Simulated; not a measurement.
# V2Pd4, PBE +U: a self-consistent calculation at fixed positions

Program: an electronic-structure code (development build), plane waves with its own PAW datasets. The cell is a known structure type with other elements put in, at an estimated volume. It was generated, and needn't be a real material.

## Input

Lengths are in Å, energies in eV and positions fractional. Keys for the starting density, mixing and convergence are left out.

```yaml
crystal:
  lattice:
    - [0.0, 4.604317, 0.0]
    - [4.04285, -2.302159, 0.0]
    - [0.0, 0.0, -4.564865]
  atoms:
    - { symbol: V, position: [0.22, 0.0, 0.75], spin: 2, spin_axis: [1.0, 0.0, 0.0] }
    - { symbol: V, position: [0.78, 0.0, 0.25], spin: 2, spin_axis: [-0.5, 0.86602, 0.0] }
    - { symbol: Pd, position: [0.887, 0.334, 0.75], spin: 1, spin_axis: [-0.49999, -0.86603, 0.0] }
    - { symbol: Pd, position: [0.113, 0.666, 0.25], spin: 1, spin_axis: [1.0, 1.0e-05, 0.0] }
    - { symbol: Pd, position: [0.447, 0.334, 0.25], spin: 1, spin_axis: [-0.50002, 0.86602, 0.0] }
    - { symbol: Pd, position: [0.553, 0.666, 0.75], spin: 1, spin_axis: [-0.49998, -0.86604, 0.0] }
kpoints:
  mp_grid: { grid: [5, 5, 4], shift: [0.0, 0.0, 0.0] }
magnetization:
  noncollinear: true
  spin_orbit: false
scf:
  occupations: { method: fermi_dirac }
hamiltonian:
  pseudopotentials: { kind: paw }
  xc: pbe
  hubbard:
    projectors: all-electron-ortho-atomic
    sites: [{ species: V, l: d, u_eff: 4.73 }]
basis:
  ecutwfc: 420
```

## Result

- Free energy: -33710.1220 eV per cell, -5618.3537 eV per atom (its zero depends on the PAW datasets)
- Energy extrapolated to zero smearing: -33710.0833 eV per cell
- Valence electrons: 98
- k-points at the start of the run: 52
- Spin: spinor wavefunctions
- Total spin moment of the cell: about (0.0, 0.0, 0.0) μB

Electrons near each atom are the smooth valence density's integral over a sphere (radii in Å: V 1.40, Pd 1.40). The spheres may overlap, only waves up to 11 Å⁻¹ are summed, and the values aren't ionic charges. The spin moments are the program's own, under a smooth weight round each atom that overlaps its neighbours', so an atom can show some of a neighbour's spin and they needn't add up to the total.

| Atom | Electrons | Spin moment (x, y, z), μB |
|---|---|---|
| V 1 | 12.16 | 1.86, -1.09, 0.00 |
| V 2 | 12.16 | -1.84, 1.12, 0.00 |
| Pd 3 | 17.61 | -0.02, 0.01, 0.00 |
| Pd 4 | 17.61 | 0.02, -0.01, 0.00 |
| Pd 5 | 17.61 | 0.02, -0.01, 0.00 |
| Pd 6 | 17.61 | -0.01, 0.01, 0.00 |

Eigenvalues of the Hubbard occupation matrices (spin and orbital together):

- V 1 3d: 0.07 0.09 0.10 0.11 0.11 0.11 0.23 0.93 0.95 0.95
- V 2 3d: 0.07 0.09 0.10 0.11 0.11 0.11 0.24 0.93 0.95 0.95

Long-wave Fourier components of the smooth valence density, as the integral over the cell of the density times exp(-iG·r), in electrons:

| h k l | d, Å | Re | Im |
|---|---|---|---|
| 0 1 0 | 4.043 | -8.52 | 0.00 |
| 1 -1 0 | 4.001 | -1.54 | 0.00 |
| 1 0 0 | 4.001 | -1.54 | 0.00 |
| 1 -1 1 | 3.009 | -6.58 | 0.00 |
| 1 -1 -1 | 3.009 | 6.58 | 0.00 |
| 1 0 1 | 3.009 | -6.58 | 0.00 |
| 1 0 -1 | 3.009 | 6.58 | 0.00 |
| 1 -2 0 | 2.326 | 9.27 | 0.01 |
| 1 1 0 | 2.326 | 9.27 | -0.01 |
| 2 -1 0 | 2.302 | -45.7 | 0.00 |
| 0 0 2 | 2.282 | -48.7 | 0.00 |
| 1 -2 1 | 2.072 | 42.3 | 0.00 |
| 1 -2 -1 | 2.072 | -42.3 | 0.00 |
| 1 1 1 | 2.072 | 42.3 | 0.00 |

This state isn't known to be the ground state.
